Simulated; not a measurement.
# Ni2F2Br2, PBE: a self-consistent calculation at fixed positions

Program: an electronic-structure code (development build), plane waves with its own PAW datasets. The cell is a known structure type with other elements put in, at an estimated volume. It was generated, and needn't be a real material.

## Input

Lengths are in Å, energies in eV and positions fractional. Keys for the starting density, mixing and convergence are left out.

```yaml
crystal:
  lattice:
    - [3.925511, 0.0, 0.0]
    - [0.0, 3.2843, 0.0]
    - [0.0, 0.0, 8.495281]
  atoms:
    - { symbol: Ni, position: [0.25, 0.25, 0.102], spin: 2, spin_axis: [0.12721, 0.08003, -0.98864] }
    - { symbol: Ni, position: [0.75, 0.75, 0.898], spin: 2, spin_axis: [0.4357, -0.88647, -0.15599] }
    - { symbol: F, position: [0.25, 0.75, 0.965] }
    - { symbol: F, position: [0.75, 0.25, 0.035] }
    - { symbol: Br, position: [0.25, 0.75, 0.32] }
    - { symbol: Br, position: [0.75, 0.25, 0.68] }
kpoints:
  mp_grid: { grid: [5, 6, 2], shift: [0.0, 0.5, 0.0] }
magnetization:
  noncollinear: true
  spin_orbit: false
scf:
  occupations: { method: fermi_dirac }
hamiltonian:
  pseudopotentials: { kind: paw }
  xc: pbe
total_charge: 2
basis:
  ecutwfc: 420
```

## Result

- Free energy: -18872.1528 eV per cell, -3145.3588 eV per atom (its zero depends on the PAW datasets)
- Energy extrapolated to zero smearing: -18872.0808 eV per cell
- Valence electrons: 62
- k-points at the start of the run: 18
- Spin: spinor wavefunctions
- Total spin moment of the cell: about (0.0, 0.0, 0.0) μB

Electrons near each atom are the smooth valence density's integral over a sphere (radii in Å: Ni 1.38, F 0.96, Br 1.40). The spheres may overlap, only waves up to 11 Å⁻¹ are summed, and the values aren't ionic charges. The spin moments are the program's own, under a smooth weight round each atom that overlaps its neighbours', so an atom can show some of a neighbour's spin and they needn't add up to the total.

| Atom | Electrons | Spin moment (x, y, z), μB |
|---|---|---|
| Ni 1 | 17.33 | -0.35, 1.09, -0.94 |
| Ni 2 | 17.33 | 0.35, -1.09, 0.94 |
| F 3 | 6.70 | 0.01, -0.03, 0.02 |
| F 4 | 6.70 | -0.01, 0.03, -0.02 |
| Br 5 | 5.63 | -0.06, 0.17, -0.15 |
| Br 6 | 5.63 | 0.06, -0.17, 0.15 |

Long-wave Fourier components of the smooth valence density, as its integral over the cell times exp(-iG·r), in electrons:

| h k l | d, Å | Re | Im |
|---|---|---|---|
| 0 0 1 | 8.495 | 35.4 | 0.00 |
| 0 0 2 | 4.248 | 14.1 | 0.00 |
| 1 0 1 | 3.563 | -21.0 | 0.00 |
| 1 0 -1 | 3.563 | 21.0 | 0.00 |
| 0 1 1 | 3.063 | -13.4 | 0.00 |
| 0 1 -1 | 3.063 | 13.4 | 0.00 |
| 1 0 2 | 2.883 | -17.1 | 0.00 |
| 1 0 -2 | 2.883 | 17.1 | 0.00 |
| 0 0 3 | 2.832 | 3.71 | 0.00 |
| 0 1 2 | 2.598 | -31.0 | 0.00 |
| 0 1 -2 | 2.598 | 31.0 | 0.00 |
| 1 1 0 | 2.519 | -11.1 | 0.00 |
| 1 -1 0 | 2.519 | 11.1 | 0.00 |
| 1 1 1 | 2.415 | -11.3 | 0.00 |

This state isn't known to be the ground state.
